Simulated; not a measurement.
# B4Mo4Co4, PBE: a self-consistent calculation at fixed positions

Program: an electronic-structure code (development build), plane waves with its own PAW datasets. The cell is strained, with displaced atoms. It was generated, and needn't be a real material.

## Input

Lengths are in Å, energies in eV and positions fractional. Keys for the starting density, mixing and convergence are left out.

```yaml
crystal:
  lattice:
    - [5.737551, -0.031926, -0.12467]
    - [-0.017997, 3.265117, -0.012548]
    - [-0.143737, -0.025663, 6.591534]
  atoms:
    - { symbol: B, position: [0.767453, 0.264042, 0.604254] }
    - { symbol: B, position: [0.724038, 0.741262, 0.088703] }
    - { symbol: B, position: [0.277182, 0.251464, 0.914338] }
    - { symbol: B, position: [0.215718, 0.761215, 0.397887] }
    - { symbol: Mo, position: [0.033174, 0.241216, 0.179024] }
    - { symbol: Mo, position: [0.474415, 0.729706, 0.678559] }
    - { symbol: Mo, position: [0.519853, 0.252727, 0.329431] }
    - { symbol: Mo, position: [0.991279, 0.755305, 0.839751] }
    - { symbol: Co, position: [0.16579, 0.255589, 0.562562] }
    - { symbol: Co, position: [0.347759, 0.7645, 0.058711] }
    - { symbol: Co, position: [0.647061, 0.245417, 0.932728] }
    - { symbol: Co, position: [0.844527, 0.736721, 0.440236] }
kpoints:
  mp_grid: { grid: [3, 6, 3], shift: [0.0, 0.0, 0.0] }
magnetization:
  spin_polarized: false
scf:
  occupations: { method: fermi_dirac }
  lower_state_search: "off"
hamiltonian:
  pseudopotentials: { kind: paw }
  xc: pbe
basis:
  ecutwfc: 420
```

## Result

- Free energy: -40956.3661 eV per cell, -3413.0305 eV per atom (its zero depends on the PAW datasets)
- Energy extrapolated to zero smearing: -40956.2522 eV per cell
- Valence electrons: 136
- k-points at the start of the run: 28
- Spin: not polarised

Electrons near each atom are the smooth valence density's integral over a sphere (radii in Å: B 1.15, Mo 1.40, Co 1.39). The spheres may overlap, only waves up to 11 Å⁻¹ are summed, and the values aren't ionic charges.

| Atom | Electrons |
|---|---|
| B 1 | 3.14 |
| B 2 | 3.14 |
| B 3 | 3.34 |
| B 4 | 3.21 |
| Mo 5 | 12.98 |
| Mo 6 | 12.97 |
| Mo 7 | 12.92 |
| Mo 8 | 12.93 |
| Co 9 | 17.65 |
| Co 10 | 17.89 |
| Co 11 | 17.73 |
| Co 12 | 17.56 |

Long-wave Fourier components of the smooth valence density, as the integral over the cell of the density times exp(-iG·r), in electrons:

| h k l | d, Å | Re | Im |
|---|---|---|---|
| 0 0 1 | 6.587 | 0.79 | 0.61 |
| 1 0 0 | 5.733 | -1.82 | -3.00 |
| 1 0 -1 | 4.421 | -12.2 | 0.80 |
| 1 0 1 | 4.234 | -12.1 | -2.12 |
| 0 0 2 | 3.293 | 21.3 | 2.22 |
| 0 1 0 | 3.265 | -0.58 | -0.15 |
| 0 1 -1 | 2.935 | 8.03 | 2.36 |
| 0 1 1 | 2.916 | -0.90 | 0.20 |
| 1 0 -2 | 2.911 | 27.3 | -0.26 |
| 2 0 0 | 2.867 | 4.89 | -1.49 |
| 1 -1 0 | 2.851 | 0.85 | -2.75 |
| 1 1 0 | 2.823 | -0.74 | 0.07 |
| 1 0 2 | 2.803 | -26.9 | 0.17 |
| 2 0 -1 | 2.671 | -6.32 | -0.95 |

This state isn't known to be the ground state. Spin polarisation was switched off, and a magnetic state may lie much lower.
